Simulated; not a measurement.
# Cr2N2, r2SCAN: a self-consistent calculation at fixed positions

Program: an electronic-structure code (development build), plane waves with its own PAW datasets. The cell is a known structure type with other elements put in, at an estimated volume. It was generated, and needn't be a real material.

## Input

Lengths are in Å, energies in eV and positions fractional. Keys for the starting density, mixing and convergence are left out.

```yaml
crystal:
  lattice:
    - [2.0641746, 2.0641746, 0.0]
    - [-2.0641746, 2.0641746, 0.0]
    - [0.0, 0.0, 4.1283492]
  atoms:
    - { symbol: Cr, position: [0.0, 0.0, 0.0], spin: 3.0 }
    - { symbol: Cr, position: [0.5, 0.5, 0.5], spin: 3.0 }
    - { symbol: "N", position: [0.0, 0.0, 0.5] }
    - { symbol: "N", position: [0.5, 0.5, 0.0] }
kpoints:
  mp_grid: { grid: [6, 6, 4], shift: [0.5, 0.5, 0.5] }
magnetization:
  spin_polarized: true
scf:
  occupations: { method: fermi_dirac, width: 0.0245 }
hamiltonian:
  pseudopotentials: { kind: paw }
  xc: r2scan
basis:
  ecutwfc: 500
```

## Result

- Free energy: -7538.3854 eV per cell, -1884.5963 eV per atom (its zero depends on the PAW datasets)
- Energy extrapolated to zero smearing: -7538.3854 eV per cell
- Valence electrons: 38
- k-points at the start of the run: 72 (the crystal's symmetry wasn't imposed)
- Spin: collinear
- Total spin moment of the cell: about 0.0 μB

Electrons near each atom are the smooth valence density's integral over a sphere (radii in Å: Cr 1.40, N 1.02). The spheres may overlap, only waves up to 11 Å⁻¹ are summed, and the values aren't ionic charges. The spin moments are the program's own, from other spheres that don't overlap.

| Atom | Electrons | Spin moment, μB |
|---|---|---|
| Cr 1 | 14.07 | -2.28 |
| Cr 2 | 14.07 | 2.29 |
| N 3 | 5.11 | 0.05 |
| N 4 | 5.11 | -0.05 |

Long-wave Fourier components of the smooth valence density, as its integral over the cell times exp(-iG·r), in electrons:

| h k l | d, Å | Re | Im |
|---|---|---|---|
| 0 1 1 | 2.384 | 10.2 | 0.00 |
| 0 1 -1 | 2.384 | 10.2 | 0.00 |
| 1 0 1 | 2.384 | 10.2 | 0.00 |
| 1 0 -1 | 2.384 | 10.2 | 0.00 |
| 0 0 2 | 2.064 | 18.1 | 0.00 |
| 1 1 0 | 2.064 | 18.2 | 0.00 |
| 1 -1 0 | 2.064 | 18.2 | 0.00 |
| 0 2 0 | 1.460 | 10.5 | 0.00 |
| 1 1 2 | 1.460 | 10.5 | 0.00 |
| 1 1 -2 | 1.460 | 10.5 | 0.00 |
| 1 -1 2 | 1.460 | 10.5 | 0.00 |
| 1 -1 -2 | 1.460 | 10.5 | 0.00 |
| 2 0 0 | 1.460 | 10.5 | 0.00 |
| 0 1 3 | 1.245 | 5.18 | 0.00 |

This state isn't known to be the ground state.
